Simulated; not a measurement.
# Sr2ZnN2S2F2Nd2, PBE: a self-consistent calculation at fixed positions

Program: an electronic-structure code (development build), plane waves with its own PAW datasets. The cell is a stack of two films. It was generated, and needn't be a real material.

## Input

Lengths are in Å, energies in eV and positions fractional. Keys for the starting density, mixing and convergence are left out.

```yaml
crystal:
  lattice:
    - [3.887349, 0.002185, 0.10007]
    - [0.002185, 3.821174, -0.028107]
    - [0.360678, -0.101303, 13.748455]
  atoms:
    - { symbol: Sr, position: [0.018746, 0.558734, 0.208422] }
    - { symbol: Sr, position: [0.483078, 0.094228, 0.379175] }
    - { symbol: Zn, position: [0.519859, 0.060884, 0.063027] }
    - { symbol: "N", position: [0.032808, 0.598044, 0.39076] }
    - { symbol: "N", position: [0.505903, 0.078206, 0.185931] }
    - { symbol: S, position: [0.627418, 0.290964, 0.548163] }
    - { symbol: S, position: [0.140842, 0.783799, 0.894476] }
    - { symbol: F, position: [0.131261, 0.314278, 0.715882] }
    - { symbol: F, position: [0.668556, 0.773283, 0.734844] }
    - { symbol: Nd, position: [0.693342, 0.286213, 0.848109] }
    - { symbol: Nd, position: [0.174333, 0.794548, 0.616753] }
kpoints:
  mp_grid: { grid: [5, 5, 2], shift: [0.5, 0.0, 0.5] }
magnetization:
  spin_polarized: false
scf:
  occupations: { method: gaussian, width: 0.2115 }
  lower_state_search: "off"
hamiltonian:
  pseudopotentials: { kind: paw }
  xc: pbe
basis:
  ecutwfc: 420
```

## Result

- Free energy: -29265.1628 eV per cell, -2660.4693 eV per atom (its zero depends on the PAW datasets)
- Energy extrapolated to zero smearing: -29264.6892 eV per cell
- Valence electrons: 96
- k-points at the start of the run: 25
- Spin: not polarised

Electrons near each atom are the smooth valence density's integral over a sphere (radii in Å: Sr 1.40, Zn 1.40, N 1.02, S 1.32, F 0.96, Nd 1.40). The spheres may overlap, only waves up to 11 Å⁻¹ are summed, and the values aren't ionic charges.

| Atom | Electrons |
|---|---|
| Sr 1 | 8.12 |
| Sr 2 | 8.23 |
| Zn 3 | 11.78 |
| N 4 | 4.54 |
| N 5 | 4.86 |
| S 6 | 5.47 |
| S 7 | 5.41 |
| F 8 | 6.75 |
| F 9 | 6.73 |
| Nd 10 | 11.57 |
| Nd 11 | 11.52 |

Long-wave Fourier components of the smooth valence density, as its integral over the cell times exp(-iG·r), in electrons:

| h k l | d, Å | Re | Im |
|---|---|---|---|
| 0 0 1 | 13.733 | -0.85 | 10.8 |
| 0 0 2 | 6.867 | -11.1 | -4.93 |
| 0 0 3 | 4.578 | -1.18 | -5.24 |
| 1 0 0 | 3.883 | -7.75 | 0.21 |
| 0 1 0 | 3.821 | 7.20 | -3.99 |
| 1 0 1 | 3.789 | -10.7 | 13.0 |
| 0 1 -1 | 3.695 | 8.39 | -2.79 |
| 1 0 -1 | 3.687 | -5.89 | 2.63 |
| 0 1 1 | 3.667 | 3.95 | -10.5 |
| 1 0 2 | 3.458 | -17.4 | -0.70 |
| 0 0 4 | 3.433 | -12.7 | 0.41 |
| 0 1 -2 | 3.360 | 2.76 | 4.28 |
| 0 1 2 | 3.318 | 14.8 | -8.10 |
| 1 0 -2 | 3.307 | -0.24 | -2.94 |

This state isn't known to be the ground state.
